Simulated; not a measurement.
# Se4La2V2, PBE +U with spin-orbit coupling: a self-consistent calculation at fixed positions

Program: an electronic-structure code (development build), plane waves with its own PAW datasets. The cell is a known structure type with other elements put in, at an estimated volume. It was generated, and needn't be a real material.

## Input

Lengths are in Å, energies in eV and positions fractional. Keys for the starting density, mixing and convergence are left out.

```yaml
crystal:
  lattice:
    - [1.986403, 3.440552, 0.0]
    - [-1.986403, 1.146853, 7.085595]
    - [3.972806, -2.293699, 7.085595]
  atoms:
    - { symbol: Se, position: [0.0, 0.4702, 0.2351] }
    - { symbol: Se, position: [0.5, 0.9702, 0.7351] }
    - { symbol: Se, position: [0.0, 0.5298, 0.7649] }
    - { symbol: Se, position: [0.5, 0.0298, 0.2649] }
    - { symbol: La, position: [0.0, 0.0, 0.5] }
    - { symbol: La, position: [0.5, 0.5, 0.0] }
    - { symbol: V, position: [0.0, 0.0, 0.0], spin: 2, spin_axis: [0.47066, -0.27173, 0.83943] }
    - { symbol: V, position: [0.5, 0.5, 0.5], spin: -2, spin_axis: [0.47066, -0.27173, 0.83943] }
kpoints:
  mp_grid: { grid: [5, 3, 3], shift: [0.0, 0.0, 0.5] }
magnetization:
  noncollinear: true
  spin_orbit: true
scf:
  occupations: { method: cold, width: 0.0112 }
hamiltonian:
  pseudopotentials: { kind: paw_fr }
  xc: pbe
  hubbard:
    projectors: all-electron-ortho-atomic
    sites: [{ species: V, l: d, u: 4.02, j: 0.42 }]
basis:
  ecutwfc: 420
```

## Result

- Free energy: -40214.2783 eV per cell, -5026.7848 eV per atom (its zero depends on the PAW datasets)
- Energy extrapolated to zero smearing: -40214.2783 eV per cell
- Valence electrons: 112
- k-points at the start of the run: 23
- Spin: spinor wavefunctions
- Total spin moment of the cell: about (0.0, 0.0, 0.0) μB

Electrons near each atom are the smooth valence density's integral over a sphere (radii in Å: Se 1.40, La 1.40, V 1.40). The spheres may overlap, only waves up to 11 Å⁻¹ are summed, and the values aren't ionic charges. The spin moments are the program's own, under a smooth weight round each atom that overlaps its neighbours', so an atom can show some of a neighbour's spin and they needn't add up to the total.

| Atom | Electrons | Spin moment (x, y, z), μB |
|---|---|---|
| Se 1 | 15.30 | 0.00, 0.00, 0.00 |
| Se 2 | 15.30 | 0.00, 0.00, 0.00 |
| Se 3 | 15.30 | 0.00, 0.00, 0.00 |
| Se 4 | 15.30 | 0.00, 0.00, 0.00 |
| La 5 | 8.55 | 0.00, 0.00, 0.00 |
| La 6 | 8.55 | 0.00, 0.00, 0.00 |
| V 7 | 11.66 | 2.41, -1.40, -0.73 |
| V 8 | 11.66 | -2.41, 1.39, 0.73 |

Eigenvalues of the Hubbard occupation matrices (spin and orbital together):

- V 7 3d: 0.01 0.01 0.02 0.03 0.04 0.06 0.90 0.94 0.96 0.97
- V 8 3d: 0.01 0.01 0.02 0.03 0.04 0.06 0.90 0.94 0.96 0.97

Long-wave Fourier components of the smooth valence density, as its integral over the cell times exp(-iG·r), in electrons:

| h k l | d, Å | Re | Im |
|---|---|---|---|
| 0 1 1 | 7.086 | -10.7 | 0.00 |
| 0 2 2 | 3.543 | -11.6 | 0.00 |
| 1 1 1 | 3.465 | 0.05 | 0.00 |
| 1 -1 -1 | 3.465 | -0.05 | 0.00 |
| 1 0 -1 | 3.396 | 12.9 | 0.00 |
| 0 1 -1 | 3.396 | 12.7 | 0.00 |
| 1 0 1 | 3.396 | 12.9 | 0.00 |
| 1 1 0 | 3.273 | -18.2 | 0.00 |
| 0 0 2 | 3.273 | -18.3 | 0.00 |
| 1 -1 0 | 3.273 | -18.2 | 0.00 |
| 0 2 0 | 2.888 | 63.6 | 0.00 |
| 1 1 2 | 2.888 | 63.8 | 0.00 |
| 1 -1 -2 | 2.888 | 63.8 | 0.00 |
| 1 2 1 | 2.675 | 27.3 | 0.00 |

This state isn't known to be the ground state.
